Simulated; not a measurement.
# Zr4Te4, r2SCAN: a self-consistent calculation at fixed positions

Program: an electronic-structure code (development build), plane waves with its own PAW datasets. The cell is a crystal's, with a point defect. It was generated, and needn't be a real material.

## Input

Lengths are in Å, energies in eV and positions fractional. Keys for the starting density, mixing and convergence are left out.

```yaml
crystal:
  lattice:
    - [6.025161, 3.476555, -0.003563]
    - [-2.011293, 3.481587, -0.002327]
    - [2.005891, 3.473929, 6.782341]
  atoms:
    - { symbol: Zr, position: [0.034815, 0.381536, 0.245868] }
    - { symbol: Te, position: [0.541112, 0.837753, 0.253122] }
    - { symbol: Te, position: [0.442539, 0.048449, 0.769633] }
    - { symbol: Te, position: [0.983769, 0.646578, 0.73234] }
    - { symbol: Te, position: [0.965295, 0.992079, 0.039847] }
    - { symbol: Zr, position: [0.481387, 0.509927, 0.995101] }
    - { symbol: Zr, position: [0.22958, 0.230908, 0.479742] }
    - { symbol: Zr, position: [0.753616, 0.753853, 0.529949] }
kpoints:
  mp_grid: { grid: [3, 5, 3], shift: [0.0, 0.5, 0.5] }
magnetization:
  spin_polarized: false
scf:
  occupations: { method: gaussian, width: 0.2847 }
  lower_state_search: "off"
hamiltonian:
  pseudopotentials: { kind: paw }
  xc: r2scan
basis:
  ecutwfc: 500
```

## Result

- Free energy: -44758.8815 eV per cell, -5594.8602 eV per atom (its zero depends on the PAW datasets)
- Energy extrapolated to zero smearing: -44758.7515 eV per cell
- Valence electrons: 112
- k-points at the start of the run: 23
- Spin: not polarised

Electrons near each atom are the smooth valence density's integral over a sphere (radii in Å: Zr 1.40, Te 1.40). The spheres may overlap, only waves up to 11 Å⁻¹ are summed, and the values aren't ionic charges.

| Atom | Electrons |
|---|---|
| Zr 1 | 10.42 |
| Te 2 | 14.38 |
| Te 3 | 14.45 |
| Te 4 | 14.44 |
| Te 5 | 14.39 |
| Zr 6 | 10.27 |
| Zr 7 | 10.23 |
| Zr 8 | 10.20 |

Long-wave Fourier components of the smooth valence density, as the integral over the cell of the density times exp(-iG·r), in electrons:

| h k l | d, Å | Re | Im |
|---|---|---|---|
| 0 0 1 | 6.785 | 3.86 | 1.12 |
| 1 0 0 | 6.193 | 2.47 | -0.25 |
| 1 0 1 | 6.188 | 1.49 | 1.51 |
| 0 1 0 | 3.856 | 9.04 | 11.1 |
| 0 1 1 | 3.854 | 0.52 | -0.09 |
| 1 0 -1 | 3.794 | -2.36 | -0.42 |
| 1 0 2 | 3.790 | 13.0 | -8.78 |
| 1 -1 0 | 3.482 | 10.2 | 3.47 |
| 1 1 1 | 3.480 | 12.2 | -3.20 |
| 2 0 1 | 3.478 | 12.8 | 8.12 |
| 0 0 2 | 3.393 | -8.85 | -5.10 |
| 1 1 0 | 3.099 | -25.2 | -1.59 |
| 1 -1 1 | 3.098 | 31.6 | -5.32 |
| 1 -1 -1 | 3.097 | -26.1 | 10.9 |

This state isn't known to be the ground state.
